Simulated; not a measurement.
# Na2Pb2As2, a composed functional: a self-consistent calculation at fixed positions

Program: an electronic-structure code (development build), plane waves with its own PAW datasets. The cell is a known structure type with other elements put in, at an estimated volume. It was generated, and needn't be a real material.

## Input

Lengths are in Å, energies in eV and positions fractional. Keys for the starting density, mixing and convergence are left out.

```yaml
crystal:
  lattice:
    - [4.338674, 0.0, 0.0]
    - [-2.169337, 3.757406, 0.0]
    - [0.0, 0.0, 10.162947]
  atoms:
    - { symbol: Na, position: [0.0, 0.0, 0.0] }
    - { symbol: Na, position: [0.0, 0.0, 0.5] }
    - { symbol: Pb, position: [0.3333, 0.6667, 0.75] }
    - { symbol: Pb, position: [0.6666, 0.3333, 0.25] }
    - { symbol: As, position: [0.3333, 0.6667, 0.25] }
    - { symbol: As, position: [0.6666, 0.3333, 0.75] }
kpoints:
  mp_grid: { grid: [3, 3, 1], shift: [0, 0, 0] }
magnetization:
  spin_polarized: false
scf:
  occupations: { method: fermi_dirac }
hamiltonian:
  pseudopotentials: { kind: paw }
  xc:
    exchange: pbe
    correlation: pbe
    exx: [{ coeff: 0.312, omega: 0.878 }, { coeff: 0.046 }]
basis:
  ecutwfc: 420
```

## Result

The hybrid ran on the mesh above. Its free energy and density were then corrected to a 5×5×2 mesh, by adding the change that a PBE run showed between the two meshes.

- Free energy: -36504.9997 eV per cell, -6084.1666 eV per atom (its zero depends on the PAW datasets)
- Valence electrons: 76
- k-points at the start of the run: 4
- Spin: not polarised

Electrons near each atom are the smooth valence density's integral over a sphere (radii in Å: Na 1.40, Pb 1.40, As 1.40). The spheres may overlap, only waves up to 11 Å⁻¹ are summed, and the values aren't ionic charges.

| Atom | Electrons |
|---|---|
| Na 1 | 8.17 |
| Na 2 | 8.17 |
| Pb 3 | 12.33 |
| Pb 4 | 12.33 |
| As 5 | 14.25 |
| As 6 | 14.25 |

Long-wave Fourier components of the smooth valence density, as its integral over the cell times exp(-iG·r), in electrons:

| h k l | d, Å | Re | Im |
|---|---|---|---|
| 0 0 2 | 5.082 | -31.9 | 0.00 |
| 0 1 0 | 3.757 | -6.31 | 0.00 |
| 1 0 0 | 3.757 | -6.33 | -0.01 |
| 1 -1 0 | 3.757 | -6.33 | -0.01 |
| 0 1 1 | 3.524 | 4.11 | 0.00 |
| 0 1 -1 | 3.524 | -4.11 | 0.00 |
| 1 0 1 | 3.524 | -4.11 | 0.00 |
| 1 0 -1 | 3.524 | 4.11 | 0.00 |
| 1 -1 1 | 3.524 | 4.11 | 0.00 |
| 1 -1 -1 | 3.524 | -4.11 | 0.00 |
| 0 1 2 | 3.021 | 30.9 | 0.00 |
| 0 1 -2 | 3.021 | 30.9 | 0.00 |
| 1 0 2 | 3.021 | 30.9 | 0.01 |
| 1 0 -2 | 3.021 | 30.9 | 0.01 |

This state isn't known to be the ground state.
